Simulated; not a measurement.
# Sb2, r2SCAN: a self-consistent calculation at fixed positions

Program: an electronic-structure code (development build), plane waves with its own PAW datasets. The system is an isolated atom, molecule or cluster in a periodic box.

## Input

Lengths are in Å, energies in eV and positions fractional. Keys for the starting density, mixing and convergence are left out.

```yaml
crystal:
  lattice:
    - [11.226717, 0.0, 0.0]
    - [0.0, 12.436854, 0.0]
    - [0.0, 0.0, 13.306833]
  atoms:
    - { symbol: Sb, position: [0.481375, 0.513023, 0.956239] }
    - { symbol: Sb, position: [0.426089, 0.458992, 0.133445] }
kpoints:
  mp_grid: { grid: [1, 1, 1], shift: [0.0, 0.0, 0.0] }
magnetization:
  spin_polarized: false
scf:
  occupations: { method: fermi_dirac, width: 0.012 }
  lower_state_search: "off"
hamiltonian:
  pseudopotentials: { kind: paw }
  xc: r2scan
basis:
  ecutwfc: 500
```

## Result

- Free energy: -12995.9136 eV per cell, -6497.9568 eV per atom (its zero depends on the PAW datasets)
- Energy extrapolated to zero smearing: -12995.9136 eV per cell
- Valence electrons: 30
- k-points at the start of the run: 1
- Spin: not polarised

Electrons near each atom are the smooth valence density's integral over a sphere (radii in Å: Sb 1.40). The spheres may overlap, only waves up to 11 Å⁻¹ are summed, and the values aren't ionic charges.

| Atom | Electrons |
|---|---|
| Sb 1 | 13.01 |
| Sb 2 | 13.01 |

Long-wave Fourier components of the smooth valence density, as its integral over the cell times exp(-iG·r), in electrons:

| h k l | d, Å | Re | Im |
|---|---|---|---|
| 0 0 1 | 13.307 | 23.7 | -6.85 |
| 0 1 0 | 12.437 | -28.3 | -2.50 |
| 1 0 0 | 11.227 | -27.0 | -8.07 |
| 0 1 1 | 9.086 | -25.4 | 4.98 |
| 0 1 -1 | 9.086 | -19.5 | -7.56 |
| 1 0 1 | 8.581 | -25.7 | -0.23 |
| 1 0 -1 | 8.581 | -17.4 | -11.2 |
| 1 1 0 | 8.334 | 24.1 | 9.59 |
| 1 -1 0 | 8.334 | 27.0 | 5.55 |
| 1 1 1 | 7.063 | 25.9 | 2.52 |
| 1 1 -1 | 7.063 | 13.2 | 10.2 |
| 1 -1 1 | 7.063 | 22.6 | -1.79 |
| 1 -1 -1 | 7.063 | 20.0 | 10.5 |
| 0 0 2 | 6.653 | 9.93 | -6.28 |

This state isn't known to be the ground state.
